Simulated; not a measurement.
# Hf2Si2, PBEsol: a self-consistent calculation at fixed positions

Program: an electronic-structure code (development build), plane waves with its own PAW datasets. The cell is a known structure type with other elements put in, then strained and with its atoms displaced. It was generated, and needn't be a real material.

## Input

Lengths are in Å, energies in eV and positions fractional. Keys for the starting density, mixing and convergence are left out.

```yaml
crystal:
  lattice:
    - [4.024433, 0.006038, -0.01142]
    - [2.004759, -4.959305, -0.007704]
    - [0.010303, -0.001457, -3.635975]
  atoms:
    - { symbol: Hf, position: [0.110036, 0.717001, 0.761372] }
    - { symbol: Hf, position: [0.846488, 0.27207, 0.242913] }
    - { symbol: Si, position: [0.428182, 0.142346, 0.762181] }
    - { symbol: Si, position: [0.557311, 0.861168, 0.240086] }
kpoints:
  mp_grid: { grid: [5, 4, 5], shift: [0.5, 0.0, 0.5] }
magnetization:
  spin_polarized: false
scf:
  occupations: { method: fermi_dirac }
  lower_state_search: "off"
hamiltonian:
  pseudopotentials: { kind: paw }
  xc: pbesol
basis:
  ecutwfc: 420
```

## Result

- Free energy: -32441.8926 eV per cell, -8110.4732 eV per atom (its zero depends on the PAW datasets)
- Energy extrapolated to zero smearing: -32441.8712 eV per cell
- Valence electrons: 60
- k-points at the start of the run: 51
- Spin: not polarised

Electrons near each atom are the smooth valence density's integral over a sphere (radii in Å: Hf 1.40, Si 1.40). The spheres may overlap, only waves up to 11 Å⁻¹ are summed, and the values aren't ionic charges.

| Atom | Electrons |
|---|---|
| Hf 1 | 23.97 |
| Hf 2 | 23.99 |
| Si 3 | 3.82 |
| Si 4 | 3.81 |

Long-wave Fourier components of the smooth valence density, as its integral over the cell times exp(-iG·r), in electrons:

| h k l | d, Å | Re | Im |
|---|---|---|---|
| 0 1 0 | 4.962 | -4.37 | -0.30 |
| 1 0 0 | 3.733 | 23.2 | 3.50 |
| 1 1 0 | 3.725 | 20.5 | 3.99 |
| 0 0 1 | 3.636 | 2.53 | -0.03 |
| 0 1 1 | 2.934 | -32.3 | -0.75 |
| 0 1 -1 | 2.932 | 31.7 | 1.61 |
| 1 0 1 | 2.611 | 24.5 | 2.99 |
| 1 1 1 | 2.609 | -24.1 | -3.72 |
| 1 0 -1 | 2.598 | -22.0 | -3.26 |
| 1 1 -1 | 2.595 | 25.8 | 4.74 |
| 1 -1 0 | 2.559 | -26.1 | -2.66 |
| 1 2 0 | 2.552 | -26.9 | -5.56 |
| 0 2 0 | 2.481 | -28.3 | -1.92 |
| 1 -1 1 | 2.096 | 12.7 | 1.13 |

This state isn't known to be the ground state.
